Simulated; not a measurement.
# BeCrCe2S4O2, r2SCAN: a self-consistent calculation at fixed positions

Program: an electronic-structure code (development build), plane waves with its own PAW datasets. The cell is a crystal's, with a point defect. It was generated, and needn't be a real material.

## Input

Lengths are in Å, energies in eV and positions fractional. Keys for the starting density, mixing and convergence are left out.

```yaml
crystal:
  lattice:
    - [0.072469, 0.050945, 3.562033]
    - [0.037125, -7.817908, -0.109198]
    - [5.684714, 0.005481, 1.893722]
  atoms:
    - { symbol: Be, position: [0.492197, 0.500658, 0.988398] }
    - { symbol: Cr, position: [0.983205, 0.999489, 0.997658] }
    - { symbol: Ce, position: [0.303624, 0.795711, 0.472701] }
    - { symbol: Ce, position: [0.716956, 0.211068, 0.546379] }
    - { symbol: S, position: [0.548618, 0.799164, 0.910199] }
    - { symbol: S, position: [0.43832, 0.202151, 0.094106] }
    - { symbol: O, position: [0.8669, 0.939855, 0.325332] }
    - { symbol: O, position: [0.156696, 0.067616, 0.664828] }
    - { symbol: S, position: [0.850547, 0.540189, 0.275923] }
    - { symbol: S, position: [0.133709, 0.466069, 0.737188] }
kpoints:
  mp_grid: { grid: [5, 3, 3], shift: [0.0, 0.0, 0.0] }
magnetization:
  spin_polarized: false
scf:
  occupations: { method: gaussian, width: 0.0542 }
  lower_state_search: standard
hamiltonian:
  pseudopotentials: { kind: paw }
  xc: r2scan
total_charge: 1
basis:
  ecutwfc: 500
```

## Result

- Free energy: -21440.4259 eV per cell, -2144.0426 eV per atom (its zero depends on the PAW datasets)
- Energy extrapolated to zero smearing: -21440.4093 eV per cell
- Valence electrons: 75
- k-points at the start of the run: 23
- Spin: not polarised

Electrons near each atom are the smooth valence density's integral over a sphere (radii in Å: Be 1.31, Cr 1.40, Ce 1.40, S 1.32, O 0.95). The spheres may overlap, only waves up to 11 Å⁻¹ are summed, and the values aren't ionic charges.

| Atom | Electrons |
|---|---|
| Be 1 | 1.68 |
| Cr 2 | 13.68 |
| Ce 3 | 9.29 |
| Ce 4 | 9.31 |
| S 5 | 5.38 |
| S 6 | 5.35 |
| O 7 | 5.77 |
| O 8 | 5.80 |
| S 9 | 5.30 |
| S 10 | 5.36 |

Long-wave Fourier components of the smooth valence density, as its integral over the cell times exp(-iG·r), in electrons:

| h k l | d, Å | Re | Im |
|---|---|---|---|
| 0 1 0 | 7.815 | 20.0 | -0.12 |
| 0 0 1 | 5.645 | -2.02 | 1.05 |
| 0 1 1 | 4.596 | 9.50 | 0.01 |
| 0 1 -1 | 4.556 | 0.43 | 0.15 |
| 0 2 0 | 3.908 | 8.06 | 0.00 |
| 1 0 1 | 3.434 | 11.9 | 0.78 |
| 1 0 0 | 3.355 | 10.4 | 0.73 |
| 0 2 1 | 3.227 | 13.3 | -0.39 |
| 0 2 -1 | 3.199 | 8.25 | 0.72 |
| 1 -1 1 | 3.173 | 11.8 | -0.04 |
| 1 -1 0 | 3.117 | 6.21 | 0.86 |
| 1 1 1 | 3.116 | 4.23 | 2.17 |
| 1 1 0 | 3.051 | 12.3 | -0.11 |
| 0 0 2 | 2.822 | 9.20 | -0.47 |

This state isn't known to be the ground state.
